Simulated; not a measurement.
# K2PtAs2, ωPBEh: a self-consistent calculation at fixed positions

Program: an electronic-structure code (development build), plane waves with its own PAW datasets. The cell is a known structure type with other elements put in, at an estimated volume. It was generated, and needn't be a real material.

## Input

Lengths are in Å, energies in eV and positions fractional. Keys for the starting density, mixing and convergence are left out.

```yaml
crystal:
  lattice:
    - [0.0, 0.0, 3.590662]
    - [4.685864, -3.540653, 1.795331]
    - [4.685864, 3.540653, -1.795331]
  atoms:
    - { symbol: K, position: [0.5, 0.692, 0.692] }
    - { symbol: K, position: [0.5, 0.308, 0.308] }
    - { symbol: Pt, position: [0.0, 0.0, 0.0] }
    - { symbol: As, position: [0.716, 0.784, 0.216] }
    - { symbol: As, position: [0.284, 0.216, 0.784] }
kpoints:
  mp_grid: { grid: [4, 2, 2], shift: [0, 0, 0] }
magnetization:
  spin_polarized: false
scf:
  occupations: { method: fermi_dirac }
hamiltonian:
  pseudopotentials: { kind: paw }
  xc: wpbeh
basis:
  ecutwfc: 420
```

## Result

The hybrid ran on the mesh above. Its free energy and density were then corrected to a 6×3×3 mesh, by adding the change that a PBE run showed between the two meshes.

- Free energy: -25308.4969 eV per cell, -5061.6994 eV per atom (its zero depends on the PAW datasets)
- Valence electrons: 66
- k-points at the start of the run: 9
- Spin: not polarised

Electrons near each atom are the smooth valence density's integral over a sphere (radii in Å: K 1.40, Pt 1.40, As 1.40). The spheres may overlap, only waves up to 11 Å⁻¹ are summed, and the values aren't ionic charges.

| Atom | Electrons |
|---|---|
| K 1 | 7.91 |
| K 2 | 7.91 |
| Pt 3 | 17.39 |
| As 4 | 14.33 |
| As 5 | 14.33 |

Long-wave Fourier components of the smooth valence density, as its integral over the cell times exp(-iG·r), in electrons:

| h k l | d, Å | Re | Im |
|---|---|---|---|
| 0 0 1 | 5.650 | 15.8 | 0.00 |
| 0 1 0 | 5.650 | 15.8 | 0.00 |
| 0 1 1 | 4.686 | 29.4 | 0.00 |
| 0 1 -1 | 3.541 | 3.71 | 0.00 |
| 1 0 -1 | 3.353 | -5.74 | 0.00 |
| 1 1 0 | 3.353 | -5.74 | 0.00 |
| 1 0 0 | 3.203 | -3.51 | 0.00 |
| 1 1 -1 | 3.203 | -3.51 | 0.00 |
| 0 1 2 | 2.858 | 22.8 | 0.00 |
| 0 2 1 | 2.858 | 22.8 | 0.00 |
| 0 0 2 | 2.825 | -14.4 | 0.00 |
| 0 2 0 | 2.825 | -14.4 | 0.00 |
| 1 0 -2 | 2.644 | 12.4 | 0.00 |
| 1 1 1 | 2.644 | 12.4 | 0.00 |

This state isn't known to be the ground state.
